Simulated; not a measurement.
# BSnSc3, PBE: a self-consistent calculation at fixed positions

Program: an electronic-structure code (development build), plane waves with its own PAW datasets. The cell is a known structure type with other elements put in, then strained and with its atoms displaced. It was generated, and needn't be a real material.

## Input

Lengths are in Å, energies in eV and positions fractional. Keys for the starting density, mixing and convergence are left out.

```yaml
crystal:
  lattice:
    - [4.792978, -0.120433, 0.060383]
    - [-0.120433, 4.50428, 0.026765]
    - [0.060383, 0.026765, 4.691266]
  atoms:
    - { symbol: B, position: [0.49716, 0.499947, 0.505218] }
    - { symbol: Sn, position: [0.990224, 0.001924, 0.988458] }
    - { symbol: Sc, position: [0.998372, 0.510507, 0.495418] }
    - { symbol: Sc, position: [0.503656, 0.998163, 0.50047] }
    - { symbol: Sc, position: [0.502422, 0.483954, 0.005577] }
kpoints:
  mp_grid: { grid: [4, 4, 4], shift: [0.5, 0.0, 0.0] }
magnetization:
  spin_polarized: false
scf:
  occupations: { method: fermi_dirac }
  lower_state_search: "off"
hamiltonian:
  pseudopotentials: { kind: paw }
  xc: pbe
basis:
  ecutwfc: 420
```

## Result

- Free energy: -12590.4265 eV per cell, -2518.0853 eV per atom (its zero depends on the PAW datasets)
- Energy extrapolated to zero smearing: -12590.3972 eV per cell
- Valence electrons: 50
- k-points at the start of the run: 32
- Spin: not polarised

Electrons near each atom are the smooth valence density's integral over a sphere (radii in Å: B 1.15, Sn 1.40, Sc 1.40). The spheres may overlap, only waves up to 11 Å⁻¹ are summed, and the values aren't ionic charges.

| Atom | Electrons |
|---|---|
| B 1 | 2.94 |
| Sn 2 | 12.30 |
| Sc 3 | 9.55 |
| Sc 4 | 9.67 |
| Sc 5 | 9.58 |

Long-wave Fourier components of the smooth valence density, as its integral over the cell times exp(-iG·r), in electrons:

| h k l | d, Å | Re | Im |
|---|---|---|---|
| 1 0 0 | 4.787 | 0.09 | 1.06 |
| 0 0 1 | 4.690 | 0.07 | 0.36 |
| 0 1 0 | 4.500 | 0.17 | -0.32 |
| 1 0 1 | 3.394 | 3.93 | 1.08 |
| 1 -1 0 | 3.367 | 3.91 | -0.39 |
| 1 0 -1 | 3.307 | 3.88 | -0.16 |
| 0 1 1 | 3.268 | 3.80 | -0.28 |
| 0 1 -1 | 3.227 | 3.75 | -2.31 |
| 1 1 0 | 3.196 | 3.69 | 1.46 |
| 1 -1 1 | 2.747 | 23.5 | 0.61 |
| 1 -1 -1 | 2.724 | 23.5 | -0.43 |
| 1 1 1 | 2.674 | 23.1 | 0.95 |
| 1 1 -1 | 2.610 | 22.6 | -0.07 |
| 2 0 0 | 2.393 | 22.5 | 0.53 |

This state isn't known to be the ground state.
